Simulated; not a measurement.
# Rh4Si4, r2SCAN: a self-consistent calculation at fixed positions

Program: an electronic-structure code (development build), plane waves with its own PAW datasets. The cell is a known structure type with other elements put in, then strained and with its atoms displaced. It was generated, and needn't be a real material.

## Input

Lengths are in Å, energies in eV and positions fractional. Keys for the starting density, mixing and convergence are left out.

```yaml
crystal:
  lattice:
    - [6.16778, -0.039348, -0.035919]
    - [-0.034611, 5.408769, 0.024265]
    - [-0.018015, 0.013835, 3.112675]
  atoms:
    - { symbol: Rh, position: [0.219661, 0.020684, 0.309232] }
    - { symbol: Rh, position: [0.773737, 0.987419, 0.790019] }
    - { symbol: Rh, position: [0.695805, 0.490494, 0.763451] }
    - { symbol: Rh, position: [0.284762, 0.518343, 0.26881] }
    - { symbol: Si, position: [0.57342, 0.195598, 0.248042] }
    - { symbol: Si, position: [0.425533, 0.818708, 0.71354] }
    - { symbol: Si, position: [0.08735, 0.326174, 0.825785] }
    - { symbol: Si, position: [0.939421, 0.689962, 0.268914] }
kpoints:
  mp_grid: { grid: [3, 4, 6], shift: [0.0, 0.5, 0.0] }
magnetization:
  spin_polarized: true
  magnetic_field: 296.58
scf:
  occupations: { method: fermi_dirac }
hamiltonian:
  pseudopotentials: { kind: paw }
  xc: r2scan
basis:
  ecutwfc: 500
```

## Result

- Free energy: -28222.1073 eV per cell, -3527.7634 eV per atom (its zero depends on the PAW datasets)
- Energy extrapolated to zero smearing: -28222.0532 eV per cell
- Valence electrons: 84
- k-points at the start of the run: 36
- Spin: collinear
- Total spin moment of the cell: about 0.2 μB

Electrons near each atom are the smooth valence density's integral over a sphere (radii in Å: Rh 1.40, Si 1.40). The spheres may overlap, only waves up to 11 Å⁻¹ are summed, and the values aren't ionic charges. The spin moments are the program's own, from other spheres that don't overlap.

| Atom | Electrons | Spin moment, μB |
|---|---|---|
| Rh 1 | 16.98 | 0.02 |
| Rh 2 | 16.85 | 0.05 |
| Rh 3 | 16.81 | 0.03 |
| Rh 4 | 17.09 | 0.01 |
| Si 5 | 4.30 | 0.00 |
| Si 6 | 4.45 | 0.00 |
| Si 7 | 4.26 | 0.00 |
| Si 8 | 3.98 | 0.00 |

Long-wave Fourier components of the smooth valence density, as the integral over the cell of the density times exp(-iG·r), in electrons:

| h k l | d, Å | Re | Im |
|---|---|---|---|
| 1 0 0 | 6.167 | -3.25 | -0.85 |
| 0 1 0 | 5.408 | -0.24 | 0.08 |
| 1 -1 0 | 4.092 | 9.16 | 0.62 |
| 1 1 0 | 4.041 | 8.28 | 0.71 |
| 0 0 1 | 3.112 | -1.49 | 0.29 |
| 2 0 0 | 3.083 | -36.6 | -3.42 |
| 1 0 -1 | 2.792 | 36.7 | 9.59 |
| 1 0 1 | 2.766 | -36.2 | 6.21 |
| 0 1 1 | 2.708 | -1.35 | 0.27 |
| 0 2 0 | 2.704 | 36.3 | -1.81 |
| 2 -1 0 | 2.693 | 1.68 | 1.42 |
| 0 1 -1 | 2.687 | -0.68 | -0.44 |
| 2 1 0 | 2.664 | -5.39 | 1.53 |
| 1 -1 -1 | 2.494 | 0.31 | 2.82 |

This state isn't known to be the ground state.
